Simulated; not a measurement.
# Y2O4Cu2, PBE: a self-consistent calculation at fixed positions

Program: an electronic-structure code (development build), plane waves with its own PAW datasets. The cell is strained, with displaced atoms. It was generated, and needn't be a real material.

## Input

Lengths are in Å, energies in eV and positions fractional. Keys for the starting density, mixing and convergence are left out.

```yaml
crystal:
  lattice:
    - [1.825584, 3.146399, -0.026059]
    - [-1.771541, 3.115198, 0.055162]
    - [-0.261724, 0.054143, 11.313068]
  atoms:
    - { symbol: "Y", position: [0.010799, 0.984355, 0.015245] }
    - { symbol: "Y", position: [0.035738, 0.970195, 0.512528] }
    - { symbol: O, position: [0.43174, 0.270738, 0.090996] }
    - { symbol: O, position: [0.602385, 0.645764, 0.605314] }
    - { symbol: O, position: [0.332191, 0.360835, 0.416204] }
    - { symbol: O, position: [0.695479, 0.647366, 0.902637] }
    - { symbol: Cu, position: [0.296359, 0.396727, 0.258324] }
    - { symbol: Cu, position: [0.672937, 0.625631, 0.767918] }
kpoints:
  mp_grid: { grid: [6, 6, 2], shift: [0.0, 0.0, 0.0] }
magnetization:
  spin_polarized: true
scf:
  occupations: { method: fermi_dirac, width: 0.0459 }
hamiltonian:
  pseudopotentials: { kind: paw }
  xc: pbe
basis:
  ecutwfc: 420
```

## Result

- Free energy: -23224.4490 eV per cell, -2903.0561 eV per atom (its zero depends on the PAW datasets)
- Energy extrapolated to zero smearing: -23224.4490 eV per cell
- Valence electrons: 84
- k-points at the start of the run: 40
- Spin: collinear, with every site's spin moment under 0.01 μB

Electrons near each atom are the smooth valence density's integral over a sphere (radii in Å: Y 1.40, O 0.95, Cu 1.40). The spheres may overlap, only waves up to 11 Å⁻¹ are summed, and the values aren't ionic charges.

| Atom | Electrons |
|---|---|
| Y 1 | 9.02 |
| Y 2 | 9.03 |
| O 3 | 5.74 |
| O 4 | 5.75 |
| O 5 | 5.72 |
| O 6 | 5.94 |
| Cu 7 | 18.86 |
| Cu 8 | 20.08 |

Long-wave Fourier components of the smooth valence density, as the integral over the cell of the density times exp(-iG·r), in electrons:

| h k l | d, Å | Re | Im |
|---|---|---|---|
| 0 0 1 | 11.304 | 1.14 | 0.65 |
| 0 0 2 | 5.652 | -9.21 | 2.43 |
| 0 0 3 | 3.768 | -2.85 | -0.17 |
| 1 0 0 | 3.141 | -12.2 | -1.50 |
| 1 1 0 | 3.130 | -4.11 | 0.00 |
| 0 1 0 | 3.093 | -20.5 | 2.32 |
| 1 0 -1 | 3.054 | 33.6 | 8.63 |
| 1 1 1 | 3.025 | 34.8 | -0.66 |
| 0 1 1 | 3.018 | -26.0 | 0.31 |
| 1 1 -1 | 3.009 | -38.9 | -2.21 |
| 1 0 1 | 2.999 | -34.0 | 3.76 |
| 0 1 -1 | 2.950 | 28.7 | 0.65 |
| 0 0 4 | 2.826 | 23.8 | -11.4 |
| 1 0 -2 | 2.787 | 17.0 | -0.88 |

This state isn't known to be the ground state.
